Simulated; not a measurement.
# FCo, a composed functional: a self-consistent calculation at fixed positions

Program: an electronic-structure code (development build), plane waves with its own PAW datasets. The cell is a known structure type with other elements put in, at an estimated volume. It was generated, and needn't be a real material.

## Input

Lengths are in Å, energies in eV and positions fractional. Keys for the starting density, mixing and convergence are left out.

```yaml
crystal:
  lattice:
    - [2.736514, 0.0, 0.0]
    - [0.0, 2.736514, 0.0]
    - [0.0, 0.0, 2.736514]
  atoms:
    - { symbol: F, position: [0.0, 0.0, 0.0] }
    - { symbol: Co, position: [0.5, 0.5, 0.5] }
kpoints:
  mp_grid: { grid: [7, 7, 7], shift: [0.0, 0.0, 0.0] }
magnetization:
  spin_polarized: false
scf:
  occupations: { method: fermi_dirac }
  lower_state_search: "off"
hamiltonian:
  pseudopotentials: { kind: paw }
  xc: { exchange: slater, correlation: none }
basis:
  ecutwfc: 420
```

## Result

- Free energy: -5772.0020 eV per cell, -2886.0010 eV per atom (its zero depends on the PAW datasets)
- Energy extrapolated to zero smearing: -5771.8807 eV per cell
- Valence electrons: 24
- k-points at the start of the run: 20
- Spin: not polarised

Electrons near each atom are the smooth valence density's integral over a sphere (radii in Å: F 0.96, Co 1.39). The spheres may overlap, only waves up to 11 Å⁻¹ are summed, and the values aren't ionic charges.

| Atom | Electrons |
|---|---|
| F 1 | 6.58 |
| Co 2 | 16.21 |

Long-wave Fourier components of the smooth valence density, as its integral over the cell times exp(-iG·r), in electrons:

| h k l | d, Å | Re | Im |
|---|---|---|---|
| 0 0 1 | 2.736 | -6.86 | 0.00 |
| 0 1 0 | 2.736 | -6.86 | 0.00 |
| 1 0 0 | 2.736 | -6.86 | 0.00 |
| 0 1 1 | 1.935 | 13.1 | 0.00 |
| 0 1 -1 | 1.935 | 13.1 | 0.00 |
| 1 0 1 | 1.935 | 13.1 | 0.00 |
| 1 0 -1 | 1.935 | 13.1 | 0.00 |
| 1 1 0 | 1.935 | 13.1 | 0.00 |
| 1 -1 0 | 1.935 | 13.1 | 0.00 |
| 1 1 1 | 1.580 | -4.77 | 0.00 |
| 1 1 -1 | 1.580 | -4.77 | 0.00 |
| 1 -1 1 | 1.580 | -4.77 | 0.00 |
| 1 -1 -1 | 1.580 | -4.77 | 0.00 |
| 0 0 2 | 1.368 | 8.50 | 0.00 |

This state isn't known to be the ground state.
